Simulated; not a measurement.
# K2Sb2Mn2, r2SCAN: a self-consistent calculation at fixed positions

Program: an electronic-structure code (development build), plane waves with its own PAW datasets. The cell is a slab in vacuum. It was generated, and needn't be a real material.

## Input

Lengths are in Å, energies in eV and positions fractional. Keys for the starting density, mixing and convergence are left out.

```yaml
crystal:
  lattice:
    - [9.570145, 0.0, 0.0]
    - [-0.069965, 4.621187, 0.0]
    - [0.0, 0.0, 20.24780599]
  atoms:
    - { symbol: K, position: [0.459284, 0.998682, 0.58020143] }
    - { symbol: K, position: [0.327769, 0.503221, 0.41979857] }
    - { symbol: Sb, position: [0.091502, 0.037733, 0.5027269] }
    - { symbol: Sb, position: [0.679378, 0.541788, 0.52039553] }
    - { symbol: Mn, position: [0.828951, 0.973102, 0.54312869] }
    - { symbol: Mn, position: [0.953198, 0.514526, 0.44214912] }
kpoints:
  mp_grid: { grid: [2, 4, 1], shift: [0.5, 0.5, 0.0] }
magnetization:
  spin_polarized: false
scf:
  occupations: { method: fermi_dirac, width: 0.0803 }
  lower_state_search: "off"
hamiltonian:
  pseudopotentials: { kind: paw }
  xc: r2scan
efield:
  axis: 3
  dipole_correction: true
basis:
  ecutwfc: 500
```

## Result

- Free energy: -23883.4746 eV per cell, -3980.5791 eV per atom (its zero depends on the PAW datasets)
- Energy extrapolated to zero smearing: -23883.3984 eV per cell
- Valence electrons: 78
- k-points at the start of the run: 4
- Spin: not polarised

Electrons near each atom are the smooth valence density's integral over a sphere (radii in Å: K 1.40, Sb 1.40, Mn 1.40). The spheres may overlap, only waves up to 11 Å⁻¹ are summed, and the values aren't ionic charges.

| Atom | Electrons |
|---|---|
| K 1 | 7.83 |
| K 2 | 7.80 |
| Sb 3 | 13.07 |
| Sb 4 | 13.14 |
| Mn 5 | 14.09 |
| Mn 6 | 13.83 |

Long-wave Fourier components of the smooth valence density, as its integral over the cell times exp(-iG·r), in electrons:

| h k l | d, Å | Re | Im |
|---|---|---|---|
| 0 0 1 | 20.248 | -73.2 | 0.86 |
| 0 0 2 | 10.124 | 60.3 | -1.98 |
| 1 0 0 | 9.569 | 14.8 | 12.7 |
| 1 0 1 | 8.652 | -20.8 | -18.4 |
| 1 0 -1 | 8.652 | -9.12 | -7.35 |
| 1 0 2 | 6.954 | 25.7 | 22.8 |
| 1 0 -2 | 6.954 | 4.58 | 3.36 |
| 0 0 3 | 6.749 | -42.7 | 3.49 |
| 1 0 3 | 5.515 | -28.4 | -24.6 |
| 1 0 -3 | 5.515 | -1.39 | -1.12 |
| 0 0 4 | 5.062 | 24.6 | -5.36 |
| 2 0 0 | 4.785 | 2.99 | 5.94 |
| 2 0 1 | 4.656 | -0.30 | -6.04 |
| 2 0 -1 | 4.656 | -4.41 | -2.33 |

This state isn't known to be the ground state.
